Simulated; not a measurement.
# NiO5H8C, r2SCAN: a self-consistent calculation at fixed positions

Program: an electronic-structure code (development build), plane waves with its own PAW datasets. The system is an isolated atom, molecule or cluster in a periodic box.

## Input

Lengths are in Å, energies in eV and positions fractional. Keys for the starting density, mixing and convergence are left out.

```yaml
crystal:
  lattice:
    - [12.149713, 0.0, 0.0]
    - [0.0, 12.18378, 0.0]
    - [0.0, 0.0, 12.191143]
  atoms:
    - { symbol: Ni, position: [0.498701936, 0.504495905, 0.502079234] }
    - { symbol: O, position: [0.666949541, 0.503674765, 0.48300487] }
    - { symbol: H, position: [0.689500652, 0.511598713, 0.415643235] }
    - { symbol: O, position: [0.502320623, 0.348221447, 0.500326595] }
    - { symbol: H, position: [0.504247689, 0.309631159, 0.425223783] }
    - { symbol: O, position: [0.346215042, 0.491851547, 0.504807564] }
    - { symbol: H, position: [0.310499348, 0.493543135, 0.438824253] }
    - { symbol: O, position: [0.489635081, 0.652900712, 0.500740426] }
    - { symbol: H, position: [0.492980746, 0.690368841, 0.425116937] }
    - { symbol: O, position: [0.499029103, 0.504395192, 0.344781131] }
    - { symbol: H, position: [0.499833234, 0.424948269, 0.309444135] }
    - { symbol: C, position: [0.506798894, 0.498299745, 0.654104779] }
    - { symbol: H, position: [0.52266875, 0.415668164, 0.690555865] }
    - { symbol: H, position: [0.580644298, 0.544787999, 0.680115964] }
    - { symbol: H, position: [0.439389215, 0.54111495, 0.689640713] }
kpoints:
  mp_grid: { grid: [1, 1, 1], shift: [0.0, 0.0, 0.0] }
magnetization:
  spin_polarized: false
scf:
  occupations: { method: gaussian, width: 0.0664 }
  lower_state_search: "off"
hamiltonian:
  pseudopotentials: { kind: paw }
  xc: r2scan
basis:
  ecutwfc: 500
```

## Result

- Free energy: -9057.3104 eV per cell, -603.8207 eV per atom (its zero depends on the PAW datasets)
- Energy extrapolated to zero smearing: -9057.2718 eV per cell
- Valence electrons: 60
- k-points at the start of the run: 1
- Spin: not polarised

Electrons near each atom are the smooth valence density's integral over a sphere (radii in Å: Ni 1.38, O 0.95, H 0.66, C 1.06). The spheres may overlap, only waves up to 11 Å⁻¹ are summed, and the values aren't ionic charges.

| Atom | Electrons |
|---|---|
| Ni 1 | 18.80 |
| O 2 | 5.76 |
| H 3 | 1.34 |
| O 4 | 5.63 |
| H 5 | 0.91 |
| O 6 | 5.77 |
| H 7 | 1.20 |
| O 8 | 5.67 |
| H 9 | 0.90 |
| O 10 | 5.65 |
| H 11 | 0.85 |
| C 12 | 4.42 |
| H 13 | 0.84 |
| H 14 | 0.86 |
| H 15 | 0.91 |

Long-wave Fourier components of the smooth valence density, as its integral over the cell times exp(-iG·r), in electrons:

| h k l | d, Å | Re | Im |
|---|---|---|---|
| 0 0 1 | 12.191 | -51.7 | -1.47 |
| 0 1 0 | 12.184 | -52.2 | 0.17 |
| 1 0 0 | 12.150 | -51.7 | 0.19 |
| 0 1 1 | 8.618 | 44.3 | 0.96 |
| 0 1 -1 | 8.618 | 44.6 | -1.53 |
| 1 0 1 | 8.606 | 44.4 | 1.11 |
| 1 0 -1 | 8.606 | 43.5 | -1.01 |
| 1 1 0 | 8.603 | 44.3 | -0.49 |
| 1 -1 0 | 8.603 | 44.2 | -0.14 |
| 1 1 1 | 7.029 | -37.5 | -0.41 |
| 1 1 -1 | 7.029 | -36.7 | 1.20 |
| 1 -1 1 | 7.029 | -37.6 | -1.12 |
| 1 -1 -1 | 7.029 | -36.6 | 0.65 |
| 0 0 2 | 6.096 | 35.2 | 3.02 |

This state isn't known to be the ground state.
